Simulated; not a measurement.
# Te8, r2SCAN: a self-consistent calculation at fixed positions

Program: an electronic-structure code (development build), plane waves with its own PAW datasets. The cell is a slab in vacuum. It was generated, and needn't be a real material.

## Input

Lengths are in Å, energies in eV and positions fractional. Keys for the starting density, mixing and convergence are left out.

```yaml
crystal:
  lattice:
    - [4.765672, 0.0, 0.0]
    - [2.336838, -4.159437, 0.0]
    - [0.0, 0.0, 23.941312]
  atoms:
    - { symbol: Te, position: [0.140905, 0.122249, 0.061271] }
    - { symbol: Te, position: [0.542928, 0.423677, 0.216851] }
    - { symbol: Te, position: [0.009138, 0.711953, 0.379943] }
    - { symbol: Te, position: [0.405011, 0.995366, 0.549236] }
    - { symbol: Te, position: [0.489009, 0.453916, 0.095787] }
    - { symbol: Te, position: [0.907269, 0.712512, 0.262335] }
    - { symbol: Te, position: [0.358463, 0.033841, 0.421985] }
    - { symbol: Te, position: [0.780525, 0.316486, 0.582954] }
kpoints:
  mp_grid: { grid: [4, 4, 1], shift: [0.5, 0.0, 0.0] }
magnetization:
  spin_polarized: false
scf:
  occupations: { method: fermi_dirac }
  lower_state_search: "off"
hamiltonian:
  pseudopotentials: { kind: paw }
  xc: r2scan
basis:
  ecutwfc: 500
```

## Result

- Free energy: -55954.2213 eV per cell, -6994.2777 eV per atom (its zero depends on the PAW datasets)
- Energy extrapolated to zero smearing: -55954.1278 eV per cell
- Valence electrons: 128
- k-points at the start of the run: 8
- Spin: not polarised

Electrons near each atom are the smooth valence density's integral over a sphere (radii in Å: Te 1.40). The spheres may overlap, only waves up to 11 Å⁻¹ are summed, and the values aren't ionic charges.

| Atom | Electrons |
|---|---|
| Te 1 | 14.04 |
| Te 2 | 14.04 |
| Te 3 | 14.02 |
| Te 4 | 14.04 |
| Te 5 | 14.03 |
| Te 6 | 14.03 |
| Te 7 | 14.02 |
| Te 8 | 14.05 |

Long-wave Fourier components of the smooth valence density, as its integral over the cell times exp(-iG·r), in electrons:

| h k l | d, Å | Re | Im |
|---|---|---|---|
| 0 0 1 | 23.941 | -24.5 | -51.8 |
| 0 0 2 | 11.971 | 17.0 | -22.9 |
| 0 0 3 | 7.980 | -3.64 | -0.97 |
| 0 0 4 | 5.985 | -8.47 | -27.2 |
| 0 0 5 | 4.788 | 19.6 | -13.1 |
| 0 1 0 | 4.159 | -0.21 | -7.12 |
| 1 0 0 | 4.155 | -8.87 | -5.17 |
| 1 1 0 | 4.115 | 1.81 | -6.66 |
| 0 1 1 | 4.098 | -5.44 | 4.30 |
| 0 1 -1 | 4.098 | -31.2 | -23.0 |
| 1 0 1 | 4.094 | -3.41 | -5.38 |
| 1 0 -1 | 4.094 | 2.38 | -2.95 |
| 1 1 1 | 4.056 | 39.0 | 1.98 |
| 1 1 -1 | 4.056 | 3.27 | 3.70 |

This state isn't known to be the ground state.
